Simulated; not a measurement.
# AlO2, PBE: a self-consistent calculation at fixed positions

Program: an electronic-structure code (development build), plane waves with its own PAW datasets. The cell is a known structure type with other elements put in, at an estimated volume. It was generated, and needn't be a real material.

## Input

Lengths are in Å, energies in eV and positions fractional. Keys for the starting density, mixing and convergence are left out.

```yaml
crystal:
  lattice:
    - [0.0, 2.509024, 2.509024]
    - [2.509024, 0.0, 2.509024]
    - [2.509024, 2.509024, 0.0]
  atoms:
    - { symbol: Al, position: [0.0, 0.0, 0.0] }
    - { symbol: O, position: [0.25, 0.25, 0.25] }
    - { symbol: O, position: [0.75, 0.75, 0.75] }
kpoints:
  mp_grid: { grid: [6, 6, 6], shift: [0.0, 0.0, 0.0] }
magnetization:
  spin_polarized: false
scf:
  occupations: { method: gaussian, width: 0.2593 }
  lower_state_search: "off"
hamiltonian:
  pseudopotentials: { kind: paw }
  xc: pbe
basis:
  ecutwfc: 420
```

## Result

- Free energy: -1672.3055 eV per cell, -557.4352 eV per atom (its zero depends on the PAW datasets)
- Energy extrapolated to zero smearing: -1672.2634 eV per cell
- Valence electrons: 15
- k-points at the start of the run: 16
- Spin: not polarised

Electrons near each atom are the smooth valence density's integral over a sphere (radii in Å: Al 1.40, O 0.95). The spheres may overlap, only waves up to 11 Å⁻¹ are summed, and the values aren't ionic charges.

| Atom | Electrons |
|---|---|
| Al 1 | 2.17 |
| O 2 | 5.55 |
| O 3 | 5.55 |

Long-wave Fourier components of the smooth valence density, as its integral over the cell times exp(-iG·r), in electrons:

| h k l | d, Å | Re | Im |
|---|---|---|---|
| 0 0 1 | 2.897 | 0.32 | 0.00 |
| 0 1 0 | 2.897 | 0.32 | 0.00 |
| 1 0 0 | 2.897 | 0.32 | 0.00 |
| 1 1 1 | 2.897 | 0.32 | 0.00 |
| 0 1 1 | 2.509 | -7.67 | 0.00 |
| 1 0 1 | 2.509 | -7.67 | 0.00 |
| 1 1 0 | 2.509 | -7.67 | 0.00 |
| 0 1 -1 | 1.774 | 4.81 | 0.00 |
| 1 0 -1 | 1.774 | 4.81 | 0.00 |
| 1 1 2 | 1.774 | 4.81 | 0.00 |
| 1 -1 0 | 1.774 | 4.81 | 0.00 |
| 1 2 1 | 1.774 | 4.81 | 0.00 |
| 2 1 1 | 1.774 | 4.81 | 0.00 |
| 0 1 2 | 1.513 | -0.14 | 0.00 |

This state isn't known to be the ground state.
